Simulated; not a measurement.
# Rh2MnCo, a composed functional: a self-consistent calculation at fixed positions

Program: an electronic-structure code (development build), plane waves with its own PAW datasets. The cell is a known structure type with other elements put in, then strained and with its atoms displaced. It was generated, and needn't be a real material.

## Input

Lengths are in Å, energies in eV and positions fractional. Keys for the starting density, mixing and convergence are left out.

```yaml
crystal:
  lattice:
    - [0.024547, 2.758066, 2.753397]
    - [2.768075, 0.028644, 2.7493]
    - [2.767411, 2.753305, 0.029308]
  atoms:
    - { symbol: Rh, position: [0.25069, 0.24349, 0.243036] }
    - { symbol: Rh, position: [0.734347, 0.769181, 0.722076] }
    - { symbol: Mn, position: [0.489009, 0.509431, 0.500244] }
    - { symbol: Co, position: [0.987624, 0.003361, 0.001353] }
kpoints:
  mp_grid: { grid: [6, 6, 6], shift: [0.5, 0.5, 0.5] }
magnetization:
  spin_polarized: false
scf:
  occupations: { method: gaussian, width: 0.1461 }
  lower_state_search: "off"
hamiltonian:
  pseudopotentials: { kind: paw }
  xc: { exchange: r2scan, correlation: pbe }
basis:
  ecutwfc: 500
```

## Result

- Free energy: -21860.4356 eV per cell, -5465.1089 eV per atom (its zero depends on the PAW datasets)
- Energy extrapolated to zero smearing: -21860.3966 eV per cell
- Valence electrons: 66
- k-points at the start of the run: 108
- Spin: not polarised

Electrons near each atom are the smooth valence density's integral over a sphere (radii in Å: Rh 1.40, Mn 1.40, Co 1.39). The spheres may overlap, only waves up to 11 Å⁻¹ are summed, and the values aren't ionic charges.

| Atom | Electrons |
|---|---|
| Rh 1 | 17.13 |
| Rh 2 | 17.14 |
| Mn 3 | 15.74 |
| Co 4 | 17.90 |

Long-wave Fourier components of the smooth valence density, as its integral over the cell times exp(-iG·r), in electrons:

| h k l | d, Å | Re | Im |
|---|---|---|---|
| 1 1 1 | 3.201 | 3.04 | 0.64 |
| 1 0 0 | 3.163 | 1.07 | 0.21 |
| 0 1 0 | 3.156 | 4.05 | 0.29 |
| 0 0 1 | 3.155 | 0.76 | -0.25 |
| 0 1 1 | 2.755 | 2.12 | -2.36 |
| 1 0 1 | 2.741 | 2.44 | -1.58 |
| 1 1 0 | 2.736 | 2.11 | 0.64 |
| 1 1 2 | 1.952 | 29.0 | 3.27 |
| 1 2 1 | 1.950 | 29.3 | 0.86 |
| 2 1 1 | 1.948 | 29.1 | 3.81 |
| 1 -1 0 | 1.935 | 28.8 | 2.92 |
| 1 0 -1 | 1.933 | 29.0 | 0.52 |
| 0 1 -1 | 1.925 | 28.6 | -2.37 |
| 1 2 2 | 1.670 | 1.86 | 0.43 |

This state isn't known to be the ground state.
